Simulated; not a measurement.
# Te6Mo6Ag, r2SCAN: a self-consistent calculation at fixed positions

Program: an electronic-structure code (development build), plane waves with its own PAW datasets. The cell is strained, with displaced atoms. It was generated, and needn't be a real material.

## Input

Lengths are in Å, energies in eV and positions fractional. Keys for the starting density, mixing and convergence are left out.

```yaml
crystal:
  lattice:
    - [0.014488, 4.571024, -0.004079]
    - [8.710279, -2.257941, -0.018263]
    - [4.405811, 0.020995, -7.988187]
  atoms:
    - { symbol: Te, position: [0.92793, 0.767004, 0.64287] }
    - { symbol: Te, position: [0.081068, 0.297646, 0.288338] }
    - { symbol: Mo, position: [0.664391, 0.440708, 0.698826] }
    - { symbol: Mo, position: [0.297435, 0.585842, 0.314903] }
    - { symbol: Ag, position: [0.068525, 0.997722, 0.036566] }
    - { symbol: Mo, position: [0.842514, 0.769696, 0.325298] }
    - { symbol: Mo, position: [0.134884, 0.329515, 0.580743] }
    - { symbol: Te, position: [0.894598, 0.653162, 0.074975] }
    - { symbol: Te, position: [0.179496, 0.341079, 0.934866] }
    - { symbol: Te, position: [0.528498, 0.02577, 0.734009] }
    - { symbol: Te, position: [0.478405, 0.968338, 0.24568] }
    - { symbol: Mo, position: [0.656565, 0.387728, 0.394939] }
    - { symbol: Mo, position: [0.291216, 0.655281, 0.585011] }
kpoints:
  mp_grid: { grid: [4, 3, 3], shift: [0.5, 0.0, 0.0] }
magnetization:
  spin_polarized: false
scf:
  occupations: { method: cold, width: 0.0309 }
  lower_state_search: "off"
hamiltonian:
  pseudopotentials: { kind: paw }
  xc: r2scan
basis:
  ecutwfc: 500
```

## Result

- Free energy: -79374.6580 eV per cell, -6105.7429 eV per atom (its zero depends on the PAW datasets)
- Energy extrapolated to zero smearing: -79374.6581 eV per cell
- Valence electrons: 199
- k-points at the start of the run: 18
- Spin: not polarised

Electrons near each atom are the smooth valence density's integral over a sphere (radii in Å: Te 1.40, Mo 1.40, Ag 1.40). The spheres may overlap, only waves up to 11 Å⁻¹ are summed, and the values aren't ionic charges.

| Atom | Electrons |
|---|---|
| Te 1 | 14.44 |
| Te 2 | 14.32 |
| Mo 3 | 12.53 |
| Mo 4 | 12.97 |
| Ag 5 | 18.25 |
| Mo 6 | 12.74 |
| Mo 7 | 12.75 |
| Te 8 | 14.17 |
| Te 9 | 14.17 |
| Te 10 | 14.00 |
| Te 11 | 14.24 |
| Mo 12 | 12.76 |
| Mo 13 | 12.84 |

Long-wave Fourier components of the smooth valence density, as its integral over the cell times exp(-iG·r), in electrons:

| h k l | d, Å | Re | Im |
|---|---|---|---|
| 0 0 1 | 7.978 | -17.0 | -13.7 |
| 0 1 1 | 7.676 | 35.2 | -6.56 |
| 0 1 0 | 7.624 | -16.4 | 6.68 |
| 0 1 2 | 4.557 | 14.6 | -13.0 |
| 0 1 -1 | 4.524 | 18.2 | -3.50 |
| 1 0 0 | 4.384 | 22.1 | -11.5 |
| 1 -1 0 | 4.373 | 9.76 | -3.32 |
| 0 2 1 | 4.359 | 20.4 | -6.18 |
| 1 0 1 | 4.094 | 16.0 | -14.5 |
| 1 -1 -1 | 4.078 | 7.28 | -6.03 |
| 0 0 2 | 3.989 | -15.2 | -14.5 |
| 0 2 2 | 3.838 | -28.6 | -6.82 |
| 0 2 0 | 3.812 | 2.39 | 18.4 |
| 1 0 -1 | 3.632 | 20.7 | 2.44 |

This state isn't known to be the ground state.
